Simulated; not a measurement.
# Ba2WO6Fe, PBEsol: a self-consistent calculation at fixed positions

Program: an electronic-structure code (development build), plane waves with its own PAW datasets. The cell is a slab in vacuum. It was generated, and needn't be a real material.

## Input

Lengths are in Å, energies in eV and positions fractional. Keys for the starting density, mixing and convergence are left out.

```yaml
crystal:
  lattice:
    - [5.690915, 0.0, 0.0]
    - [-2.931806, -5.073297, 0.0]
    - [0.0, 0.0, 13.465292]
  atoms:
    - { symbol: Ba, position: [0.278427, 0.716956, 0.046019] }
    - { symbol: Ba, position: [0.939848, 0.012321, 0.226484] }
    - { symbol: W, position: [0.273672, 0.689282, 0.314228] }
    - { symbol: O, position: [0.219755, 0.192634, 0.033709] }
    - { symbol: O, position: [0.838876, 0.212294, 0.034803] }
    - { symbol: O, position: [0.977906, 0.549028, 0.235655] }
    - { symbol: O, position: [0.420416, 0.530806, 0.242128] }
    - { symbol: O, position: [0.489567, 0.034801, 0.219813] }
    - { symbol: O, position: [0.811201, 0.769177, 0.037785] }
    - { symbol: Fe, position: [0.657735, 0.360042, 0.121021] }
kpoints:
  mp_grid: { grid: [4, 4, 1], shift: [0.5, 0.0, 0.0] }
magnetization:
  spin_polarized: false
scf:
  occupations: { method: fermi_dirac, width: 0.0118 }
  lower_state_search: "off"
hamiltonian:
  pseudopotentials: { kind: paw }
  xc: pbesol
basis:
  ecutwfc: 420
```

## Result

- Free energy: -29787.8799 eV per cell, -2978.7880 eV per atom (its zero depends on the PAW datasets)
- Energy extrapolated to zero smearing: -29787.8732 eV per cell
- Valence electrons: 86
- k-points at the start of the run: 8
- Spin: not polarised

Electrons near each atom are the smooth valence density's integral over a sphere (radii in Å: Ba 1.40, W 1.40, O 0.95, Fe 1.40). The spheres may overlap, only waves up to 11 Å⁻¹ are summed, and the values aren't ionic charges.

| Atom | Electrons |
|---|---|
| Ba 1 | 7.34 |
| Ba 2 | 7.37 |
| W 3 | 12.93 |
| O 4 | 5.29 |
| O 5 | 5.36 |
| O 6 | 5.68 |
| O 7 | 5.64 |
| O 8 | 5.52 |
| O 9 | 5.34 |
| Fe 10 | 15.26 |

Long-wave Fourier components of the smooth valence density, as its integral over the cell times exp(-iG·r), in electrons:

| h k l | d, Å | Re | Im |
|---|---|---|---|
| 0 0 1 | 13.465 | 35.9 | -56.5 |
| 0 0 2 | 6.733 | -9.31 | -23.8 |
| 0 1 0 | 5.073 | -9.10 | 1.39 |
| 1 -1 0 | 4.999 | -12.4 | -1.52 |
| 1 0 0 | 4.927 | -3.21 | -0.56 |
| 0 1 1 | 4.747 | 2.47 | -2.32 |
| 0 1 -1 | 4.747 | -4.31 | -18.7 |
| 1 -1 1 | 4.687 | 0.62 | 3.68 |
| 1 -1 -1 | 4.687 | 2.46 | -19.2 |
| 1 0 1 | 4.627 | -2.10 | 15.7 |
| 1 0 -1 | 4.627 | 2.14 | 6.24 |
| 0 0 3 | 4.488 | 9.28 | -0.85 |
| 0 1 2 | 4.052 | -10.7 | -5.05 |
| 0 1 -2 | 4.052 | 19.4 | -10.2 |

This state isn't known to be the ground state.
